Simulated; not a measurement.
# Co3Cr, PBE: a self-consistent calculation at fixed positions

Program: an electronic-structure code (development build), plane waves with its own PAW datasets. The cell is a known structure type with other elements put in, then strained and with its atoms displaced. It was generated, and needn't be a real material.

## Input

Lengths are in Å, energies in eV and positions fractional. Keys for the starting density, mixing and convergence are left out.

```yaml
crystal:
  lattice:
    - [0.031893, 2.807291, 2.784277]
    - [2.813413, 0.012488, 2.803681]
    - [2.80192, 2.815203, 0.023981]
  atoms:
    - { symbol: Co, position: [0.227529, 0.249969, 0.280547] }
    - { symbol: Co, position: [0.728204, 0.760334, 0.772381] }
    - { symbol: Cr, position: [0.014491, 0.019034, 0.973562] }
    - { symbol: Co, position: [0.542107, 0.475325, 0.452262] }
kpoints:
  mp_grid: { grid: [6, 6, 6], shift: [0.5, 0.5, 0.0] }
magnetization:
  spin_polarized: false
scf:
  occupations: { method: fermi_dirac }
  lower_state_search: "off"
hamiltonian:
  pseudopotentials: { kind: paw }
  xc: pbe
basis:
  ecutwfc: 420
```

## Result

- Free energy: -18754.8011 eV per cell, -4688.7003 eV per atom (its zero depends on the PAW datasets)
- Energy extrapolated to zero smearing: -18754.6583 eV per cell
- Valence electrons: 65
- k-points at the start of the run: 108
- Spin: not polarised

Electrons near each atom are the smooth valence density's integral over a sphere (radii in Å: Co 1.39, Cr 1.40). The spheres may overlap, only waves up to 11 Å⁻¹ are summed, and the values aren't ionic charges.

| Atom | Electrons |
|---|---|
| Co 1 | 17.19 |
| Co 2 | 17.18 |
| Cr 3 | 13.89 |
| Co 4 | 17.21 |

Long-wave Fourier components of the smooth valence density, as its integral over the cell times exp(-iG·r), in electrons:

| h k l | d, Å | Re | Im |
|---|---|---|---|
| 1 1 1 | 3.251 | -3.26 | -2.92 |
| 0 1 0 | 3.232 | -2.31 | -3.24 |
| 0 0 1 | 3.214 | -3.46 | -2.11 |
| 1 0 0 | 3.202 | -2.78 | 2.52 |
| 1 0 1 | 2.805 | -3.24 | 1.78 |
| 0 1 1 | 2.791 | -3.99 | 10.6 |
| 1 1 0 | 2.782 | -3.34 | -5.81 |
| 1 2 1 | 1.986 | 34.1 | 0.41 |
| 1 1 2 | 1.986 | 33.2 | 1.00 |
| 2 1 1 | 1.977 | 34.6 | -0.07 |
| 0 1 -1 | 1.974 | 34.1 | -0.66 |
| 1 -1 0 | 1.971 | 33.5 | -0.44 |
| 1 0 -1 | 1.955 | 31.8 | -1.00 |
| 2 1 2 | 1.696 | -2.84 | -1.64 |

This state isn't known to be the ground state.
